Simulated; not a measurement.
# Li4O8W2, PBE: a self-consistent calculation at fixed positions

Program: an electronic-structure code (development build), plane waves with its own PAW datasets. The cell is a slab in vacuum. It was generated, and needn't be a real material.

## Input

Lengths are in Å, energies in eV and positions fractional. Keys for the starting density, mixing and convergence are left out.

```yaml
crystal:
  lattice:
    - [5.672999, 0.0, 0.0]
    - [0.057148, -4.969831, 0.0]
    - [0.0, 0.0, 21.28857662]
  atoms:
    - { symbol: Li, position: [0.349937, 0.807491, 0.46649522] }
    - { symbol: Li, position: [0.852584, 0.703224, 0.54888927] }
    - { symbol: Li, position: [0.017185, 0.206142, 0.48290934] }
    - { symbol: Li, position: [0.501591, 0.308329, 0.40031862] }
    - { symbol: O, position: [0.539973, 0.625206, 0.41522039] }
    - { symbol: O, position: [0.950859, 0.882327, 0.48027225] }
    - { symbol: O, position: [0.814399, 0.373353, 0.53750876] }
    - { symbol: O, position: [0.416337, 0.125215, 0.47180839] }
    - { symbol: O, position: [0.08334, 0.441828, 0.40481426] }
    - { symbol: O, position: [0.203807, 0.057221, 0.587667] }
    - { symbol: O, position: [0.279961, 0.569043, 0.54799534] }
    - { symbol: O, position: [0.605442, 0.942734, 0.60072483] }
    - { symbol: W, position: [0.855175, 0.756005, 0.39927517] }
    - { symbol: W, position: [0.500362, 0.238042, 0.5563755] }
kpoints:
  mp_grid: { grid: [3, 4, 1], shift: [0.0, 0.0, 0.0] }
magnetization:
  spin_polarized: false
scf:
  occupations: { method: cold, width: 0.0633 }
  lower_state_search: "off"
hamiltonian:
  pseudopotentials: { kind: paw }
  xc: pbe
efield:
  axis: 3
  dipole_correction: true
basis:
  ecutwfc: 420
```

## Result

- Free energy: -26125.0084 eV per cell, -1866.0720 eV per atom (its zero depends on the PAW datasets)
- Energy extrapolated to zero smearing: -26125.0052 eV per cell
- Valence electrons: 88
- k-points at the start of the run: 7
- Spin: not polarised

Electrons near each atom are the smooth valence density's integral over a sphere (radii in Å: Li 1.40, O 0.95, W 1.40). The spheres may overlap, only waves up to 11 Å⁻¹ are summed, and the values aren't ionic charges.

| Atom | Electrons |
|---|---|
| Li 1 | 4.52 |
| Li 2 | 4.12 |
| Li 3 | 4.30 |
| Li 4 | 4.14 |
| O 5 | 5.68 |
| O 6 | 5.67 |
| O 7 | 5.69 |
| O 8 | 5.74 |
| O 9 | 5.50 |
| O 10 | 5.37 |
| O 11 | 5.47 |
| O 12 | 5.59 |
| W 13 | 12.44 |
| W 14 | 12.91 |

Long-wave Fourier components of the smooth valence density, as its integral over the cell times exp(-iG·r), in electrons:

| h k l | d, Å | Re | Im |
|---|---|---|---|
| 0 0 1 | 21.289 | -78.3 | -3.38 |
| 0 0 2 | 10.644 | 53.1 | 3.89 |
| 0 0 3 | 7.096 | -22.0 | -0.63 |
| 1 0 0 | 5.673 | -5.82 | 3.68 |
| 1 0 1 | 5.481 | 9.67 | -9.67 |
| 1 0 -1 | 5.481 | 1.35 | 4.78 |
| 0 0 4 | 5.322 | -4.80 | -4.97 |
| 1 0 2 | 5.006 | -10.8 | 11.0 |
| 1 0 -2 | 5.006 | 1.92 | -12.1 |
| 0 1 0 | 4.970 | 1.51 | 0.18 |
| 0 1 1 | 4.840 | 7.24 | 8.22 |
| 0 1 -1 | 4.840 | -9.99 | -5.83 |
| 0 1 2 | 4.503 | -13.2 | -15.0 |
| 0 1 -2 | 4.503 | 15.6 | 6.04 |

This state isn't known to be the ground state.
